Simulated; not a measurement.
# LaB2Ni2, r2SCAN: a self-consistent calculation at fixed positions

Program: an electronic-structure code (development build), plane waves with its own PAW datasets. The cell is a known structure type with other elements put in, then strained and with its atoms displaced. It was generated, and needn't be a real material.

## Input

Lengths are in Å, energies in eV and positions fractional. Keys for the starting density, mixing and convergence are left out.

```yaml
crystal:
  lattice:
    - [-0.023119, 3.704957, -0.005295]
    - [3.69238, -0.023119, 0.006599]
    - [1.826353, 1.847561, -4.692617]
  atoms:
    - { symbol: La, position: [0.963972, 0.025563, 0.021281] }
    - { symbol: B, position: [0.35336, 0.36095, 0.243371] }
    - { symbol: B, position: [0.644862, 0.607491, 0.74614] }
    - { symbol: Ni, position: [0.755605, 0.28928, 0.482676] }
    - { symbol: Ni, position: [0.213716, 0.741018, 0.540065] }
kpoints:
  mp_grid: { grid: [5, 5, 4], shift: [0.0, 0.0, 0.0] }
magnetization:
  spin_polarized: false
scf:
  occupations: { method: tetrahedron }
  lower_state_search: "off"
hamiltonian:
  pseudopotentials: { kind: paw }
  xc: r2scan
basis:
  ecutwfc: 500
```

## Result

- Free energy: -18268.9263 eV per cell, -3653.7853 eV per atom (its zero depends on the PAW datasets)
- Valence electrons: 53
- k-points at the start of the run: 51
- Spin: not polarised

Electrons near each atom are the smooth valence density's integral over a sphere (radii in Å: La 1.40, B 1.15, Ni 1.38). The spheres may overlap, only waves up to 11 Å⁻¹ are summed, and the values aren't ionic charges.

| Atom | Electrons |
|---|---|
| La 1 | 8.41 |
| B 2 | 2.69 |
| B 3 | 2.78 |
| Ni 4 | 18.08 |
| Ni 5 | 18.08 |

Long-wave Fourier components of the smooth valence density, as its integral over the cell times exp(-iG·r), in electrons:

| h k l | d, Å | Re | Im |
|---|---|---|---|
| 0 0 1 | 4.693 | -24.2 | 1.29 |
| 1 0 1 | 3.449 | 3.74 | 0.41 |
| 1 0 0 | 3.443 | 6.68 | 1.49 |
| 0 1 0 | 3.440 | -1.84 | -0.66 |
| 0 1 1 | 3.432 | 1.60 | -1.66 |
| 1 -1 0 | 2.632 | -20.0 | -3.94 |
| 1 1 1 | 2.599 | -20.0 | 1.88 |
| 1 0 2 | 2.394 | -1.98 | 0.23 |
| 0 1 -1 | 2.391 | 11.5 | -0.18 |
| 1 0 -1 | 2.387 | -3.62 | -0.42 |
| 0 1 2 | 2.383 | 8.20 | -1.98 |
| 0 0 2 | 2.347 | 22.4 | -3.88 |
| 1 -1 1 | 2.300 | 25.1 | 3.28 |
| 1 -1 -1 | 2.291 | 23.8 | 7.07 |

This state isn't known to be the ground state.
